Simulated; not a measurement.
# SNb, a composed functional: a self-consistent calculation at fixed positions

Program: an electronic-structure code (development build), plane waves with its own PAW datasets. The cell is a known structure type with other elements put in, at an estimated volume. It was generated, and needn't be a real material.

## Input

Lengths are in Å, energies in eV and positions fractional. Keys for the starting density, mixing and convergence are left out.

```yaml
crystal:
  lattice:
    - [0.0, 2.701347, 2.701347]
    - [2.701347, 0.0, 2.701347]
    - [2.701347, 2.701347, 0.0]
  atoms:
    - { symbol: S, position: [0.5, 0.5, 0.5] }
    - { symbol: Nb, position: [0.0, 0.0, 0.0] }
kpoints:
  mp_grid: { grid: [6, 6, 6], shift: [0.0, 0.0, 0.0] }
magnetization:
  spin_polarized: false
scf:
  occupations: { method: fermi_dirac }
  lower_state_search: "off"
hamiltonian:
  pseudopotentials: { kind: paw }
  xc: { exchange: { b88: 0.49, rpw86: 0.51 }, correlation: lyp }
basis:
  ecutwfc: 420
```

## Result

- Free energy: -5490.7584 eV per cell, -2745.3792 eV per atom (its zero depends on the PAW datasets)
- Energy extrapolated to zero smearing: -5490.7083 eV per cell
- Valence electrons: 19
- k-points at the start of the run: 16
- Spin: not polarised

Electrons near each atom are the smooth valence density's integral over a sphere (radii in Å: S 1.32, Nb 1.40). The spheres may overlap, only waves up to 11 Å⁻¹ are summed, and the values aren't ionic charges.

| Atom | Electrons |
|---|---|
| S 1 | 5.50 |
| Nb 2 | 11.12 |

Long-wave Fourier components of the smooth valence density, as the integral over the cell of the density times exp(-iG·r), in electrons:

| h k l | d, Å | Re | Im |
|---|---|---|---|
| 0 0 1 | 3.119 | 4.23 | 0.00 |
| 0 1 0 | 3.119 | 4.23 | 0.00 |
| 1 0 0 | 3.119 | 4.23 | 0.00 |
| 1 1 1 | 3.119 | 4.23 | 0.00 |
| 0 1 1 | 2.701 | 8.14 | 0.00 |
| 1 0 1 | 2.701 | 8.14 | 0.00 |
| 1 1 0 | 2.701 | 8.14 | 0.00 |
| 0 1 -1 | 1.910 | 4.08 | 0.00 |
| 1 0 -1 | 1.910 | 4.08 | 0.00 |
| 1 1 2 | 1.910 | 4.08 | 0.00 |
| 1 2 1 | 1.910 | 4.08 | 0.00 |
| 1 -1 0 | 1.910 | 4.08 | 0.00 |
| 2 1 1 | 1.910 | 4.08 | 0.00 |
| 0 1 2 | 1.629 | 2.20 | 0.00 |

This state isn't known to be the ground state.
